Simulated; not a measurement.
# As8H23, r2SCAN: a self-consistent calculation at fixed positions

Program: an electronic-structure code (development build), plane waves with its own PAW datasets. The cell is a crystal's, with a point defect. It was generated, and needn't be a real material.

## Input

Lengths are in Å, energies in eV and positions fractional. Keys for the starting density, mixing and convergence are left out.

```yaml
crystal:
  lattice:
    - [6.132157, -0.054667, -6.105144]
    - [0.062062, 6.400588, 0.116729]
    - [6.507587, 0.178791, 6.480574]
  atoms:
    - { symbol: As, position: [0.003646, 0.247235, 0.254961] }
    - { symbol: As, position: [0.492939, 0.237021, 0.740776] }
    - { symbol: As, position: [0.249754, 0.738777, 0.000179] }
    - { symbol: As, position: [0.730677, 0.754338, 0.496553] }
    - { symbol: As, position: [0.239887, 0.73769, 0.500958] }
    - { symbol: As, position: [0.737952, 0.734292, 0.989875] }
    - { symbol: As, position: [0.01843, 0.257048, 0.743227] }
    - { symbol: As, position: [0.496807, 0.262214, 0.24929] }
    - { symbol: H, position: [0.09084, 0.495331, 0.084464] }
    - { symbol: H, position: [0.583077, 0.505707, 0.595553] }
    - { symbol: H, position: [0.239794, 0.673196, 0.74501] }
    - { symbol: H, position: [0.745255, 0.682932, 0.249528] }
    - { symbol: H, position: [0.403216, 0.506525, 0.400986] }
    - { symbol: H, position: [0.91468, 0.504094, 0.899875] }
    - { symbol: H, position: [0.245103, 0.331415, 0.745955] }
    - { symbol: H, position: [0.744169, 0.322602, 0.253113] }
    - { symbol: H, position: [0.255314, 0.177622, 0.751906] }
    - { symbol: H, position: [0.75256, 0.167943, 0.238063] }
    - { symbol: H, position: [0.399944, 0.014446, 0.094279] }
    - { symbol: H, position: [0.909666, 0.004435, 0.598423] }
    - { symbol: H, position: [0.247163, 0.820569, 0.756909] }
    - { symbol: H, position: [0.734888, 0.831996, 0.264602] }
    - { symbol: H, position: [0.077696, 0.991997, 0.422382] }
    - { symbol: H, position: [0.590589, 0.008272, 0.896541] }
    - { symbol: H, position: [0.155489, 0.51025, 0.169493] }
    - { symbol: H, position: [0.657053, 0.480215, 0.657706] }
    - { symbol: H, position: [0.166937, 0.998405, 0.333089] }
    - { symbol: H, position: [0.647943, 9.0e-05, 0.849167] }
    - { symbol: H, position: [0.831402, 0.482738, 0.826815] }
    - { symbol: H, position: [0.343614, 0.002403, 0.168957] }
    - { symbol: H, position: [0.847643, 0.99109, 0.667171] }
kpoints:
  mp_grid: { grid: [2, 3, 2], shift: [0.5, 0.5, 0.0] }
magnetization:
  spin_polarized: false
scf:
  occupations: { method: cold, width: 0.0146 }
  lower_state_search: "off"
hamiltonian:
  pseudopotentials: { kind: paw }
  xc: r2scan
total_charge: -2
basis:
  ecutwfc: 500
```

## Result

- Free energy: -39247.6756 eV per cell, -1266.0541 eV per atom (its zero depends on the PAW datasets)
- Energy extrapolated to zero smearing: -39247.6750 eV per cell
- Valence electrons: 145
- k-points at the start of the run: 6
- Spin: not polarised

Electrons near each atom are the smooth valence density's integral over a sphere (radii in Å: As 1.40, H 0.66). The spheres may overlap, only waves up to 11 Å⁻¹ are summed, and the values aren't ionic charges.

| Atom | Electrons |
|---|---|
| As 1 | 13.68 |
| As 2 | 13.72 |
| As 3 | 13.63 |
| As 4 | 13.63 |
| As 5 | 13.60 |
| As 6 | 13.63 |
| As 7 | 13.70 |
| As 8 | 13.62 |
| H 9 | 0.61 |
| H 10 | 0.67 |
| H 11 | 0.61 |
| H 12 | 0.60 |
| H 13 | 0.49 |
| H 14 | 0.59 |
| H 15 | 0.61 |
| H 16 | 0.59 |
| H 17 | 0.61 |
| H 18 | 0.58 |
| H 19 | 0.70 |
| H 20 | 0.70 |
| H 21 | 0.61 |
| H 22 | 0.61 |
| H 23 | 0.54 |
| H 24 | 0.87 |
| H 25 | 0.60 |
| H 26 | 0.67 |
| H 27 | 0.54 |
| H 28 | 0.87 |
| H 29 | 0.59 |
| H 30 | 0.70 |
| H 31 | 0.71 |

Long-wave Fourier components of the smooth valence density, as its integral over the cell times exp(-iG·r), in electrons:

| h k l | d, Å | Re | Im |
|---|---|---|---|
| 0 0 1 | 9.179 | -1.48 | 1.58 |
| 1 0 0 | 8.652 | -1.55 | -2.36 |
| 0 1 0 | 6.396 | -2.37 | -0.17 |
| 1 0 1 | 6.311 | 0.80 | -0.47 |
| 1 0 -1 | 6.282 | -2.35 | -0.07 |
| 0 1 1 | 5.347 | -2.36 | 1.71 |
| 1 -1 0 | 5.175 | 1.59 | 2.09 |
| 0 1 -1 | 5.154 | -1.41 | 1.02 |
| 1 1 0 | 5.113 | -3.21 | -1.02 |
| 0 0 2 | 4.589 | -6.05 | -0.41 |
| 1 -1 -1 | 4.564 | -5.23 | -0.85 |
| 1 1 1 | 4.533 | -5.63 | -5.32 |
| 1 -1 1 | 4.453 | -5.57 | -2.05 |
| 1 1 -1 | 4.403 | -4.29 | 2.85 |

This state isn't known to be the ground state.
